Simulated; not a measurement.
# CoCr, r2SCAN: a self-consistent calculation at fixed positions

Program: an electronic-structure code (development build), plane waves with its own PAW datasets. The cell is a crystal's, with a point defect. It was generated, and needn't be a real material.

## Input

Lengths are in Å, energies in eV and positions fractional. Keys for the starting density, mixing and convergence are left out.

```yaml
crystal:
  lattice:
    - [2.877315, 0.012845, -0.054384]
    - [0.012845, 2.899045, -0.025451]
    - [-0.054384, -0.025451, 2.781951]
  atoms:
    - { symbol: Co, position: [6.9e-05, 0.994182, 0.022381] }
    - { symbol: Cr, position: [0.489023, 0.511522, 0.505075] }
kpoints:
  mp_grid: { grid: [6, 6, 6], shift: [0.0, 0.5, 0.0] }
magnetization:
  spin_polarized: false
scf:
  occupations: { method: fermi_dirac, width: 0.0512 }
  lower_state_search: "off"
hamiltonian:
  pseudopotentials: { kind: paw }
  xc: r2scan
basis:
  ecutwfc: 500
```

## Result

- Free energy: -8512.8448 eV per cell, -4256.4224 eV per atom (its zero depends on the PAW datasets)
- Energy extrapolated to zero smearing: -8512.8228 eV per cell
- Valence electrons: 31
- k-points at the start of the run: 108
- Spin: not polarised

Electrons near each atom are the smooth valence density's integral over a sphere (radii in Å: Co 1.39, Cr 1.40). The spheres may overlap, only waves up to 11 Å⁻¹ are summed, and the values aren't ionic charges.

| Atom | Electrons |
|---|---|
| Co 1 | 17.04 |
| Cr 2 | 13.68 |

Long-wave Fourier components of the smooth valence density, as its integral over the cell times exp(-iG·r), in electrons:

| h k l | d, Å | Re | Im |
|---|---|---|---|
| 0 1 0 | 2.899 | 3.26 | 1.13 |
| 1 0 0 | 2.876 | 3.27 | -0.64 |
| 0 0 1 | 2.780 | 3.14 | -1.43 |
| 1 1 0 | 2.050 | 16.4 | 0.33 |
| 1 0 -1 | 2.038 | 16.2 | 2.02 |
| 1 -1 0 | 2.033 | 16.2 | 0.58 |
| 0 1 -1 | 2.024 | 16.1 | 1.43 |
| 0 1 1 | 1.989 | 15.9 | -1.66 |
| 1 0 1 | 1.962 | 15.6 | -1.08 |
| 1 1 -1 | 1.682 | 2.63 | 1.26 |
| 1 -1 -1 | 1.653 | 2.76 | -0.08 |
| 1 -1 1 | 1.630 | 2.60 | -1.92 |
| 1 1 1 | 1.619 | 2.65 | -0.63 |
| 0 2 0 | 1.449 | 10.9 | -0.10 |

This state isn't known to be the ground state.
